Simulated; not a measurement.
# YIn3LiSi3Pd, PBE: a self-consistent calculation at fixed positions

Program: an electronic-structure code (development build), plane waves with its own PAW datasets. The cell is a stack of two films. It was generated, and needn't be a real material.

## Input

Lengths are in Å, energies in eV and positions fractional. Keys for the starting density, mixing and convergence are left out.

```yaml
crystal:
  lattice:
    - [4.400841, -0.008734, -0.009219]
    - [0.008734, -4.398281, 0.01959]
    - [-0.021686, -0.046084, 10.269209]
  atoms:
    - { symbol: "Y", position: [0.729301, 0.309867, 0.137082] }
    - { symbol: In, position: [0.230239, 0.293602, 0.374392] }
    - { symbol: In, position: [0.762453, 0.775845, 0.372892] }
    - { symbol: In, position: [0.213413, 0.778613, 0.121173] }
    - { symbol: Li, position: [0.305115, 0.386921, 0.830816] }
    - { symbol: Si, position: [0.808053, 0.374422, 0.725296] }
    - { symbol: Si, position: [0.31591, 0.887831, 0.713279] }
    - { symbol: Pd, position: [0.827667, 0.912462, 0.948293] }
    - { symbol: Si, position: [0.834839, 0.898366, 0.586184] }
kpoints:
  mp_grid: { grid: [4, 4, 2], shift: [0.5, 0.5, 0.5] }
magnetization:
  spin_polarized: false
scf:
  occupations: { method: fermi_dirac }
  lower_state_search: "off"
hamiltonian:
  pseudopotentials: { kind: paw }
  xc: pbe
basis:
  ecutwfc: 420
```

## Result

- Free energy: -29725.6542 eV per cell, -3302.8505 eV per atom (its zero depends on the PAW datasets)
- Energy extrapolated to zero smearing: -29725.5678 eV per cell
- Valence electrons: 83
- k-points at the start of the run: 16
- Spin: not polarised

Electrons near each atom are the smooth valence density's integral over a sphere (radii in Å: Y 1.40, In 1.40, Li 1.40, Si 1.40, Pd 1.40). The spheres may overlap, only waves up to 11 Å⁻¹ are summed, and the values aren't ionic charges.

| Atom | Electrons |
|---|---|
| Y 1 | 8.94 |
| In 2 | 11.41 |
| In 3 | 11.68 |
| In 4 | 11.60 |
| Li 5 | 2.95 |
| Si 6 | 3.03 |
| Si 7 | 3.04 |
| Pd 8 | 17.23 |
| Si 9 | 3.43 |

Long-wave Fourier components of the smooth valence density, as its integral over the cell times exp(-iG·r), in electrons:

| h k l | d, Å | Re | Im |
|---|---|---|---|
| 0 0 1 | 10.269 | 11.6 | -16.8 |
| 0 0 2 | 5.134 | 6.30 | 9.50 |
| 1 0 0 | 4.401 | 10.4 | 10.5 |
| 0 1 0 | 4.398 | 10.6 | 10.4 |
| 0 1 1 | 4.056 | 9.59 | 12.3 |
| 1 0 -1 | 4.051 | 8.77 | 7.61 |
| 1 0 1 | 4.039 | 0.79 | 7.07 |
| 0 1 -1 | 4.030 | 9.19 | 2.81 |
| 0 0 3 | 3.423 | 8.41 | -11.6 |
| 0 1 2 | 3.355 | 10.9 | 11.5 |
| 1 0 -2 | 3.348 | 12.3 | 6.03 |
| 1 0 2 | 3.334 | -0.92 | 12.0 |
| 0 1 -2 | 3.325 | 9.83 | 3.76 |
| 1 1 0 | 3.117 | -2.97 | 14.8 |

This state isn't known to be the ground state.
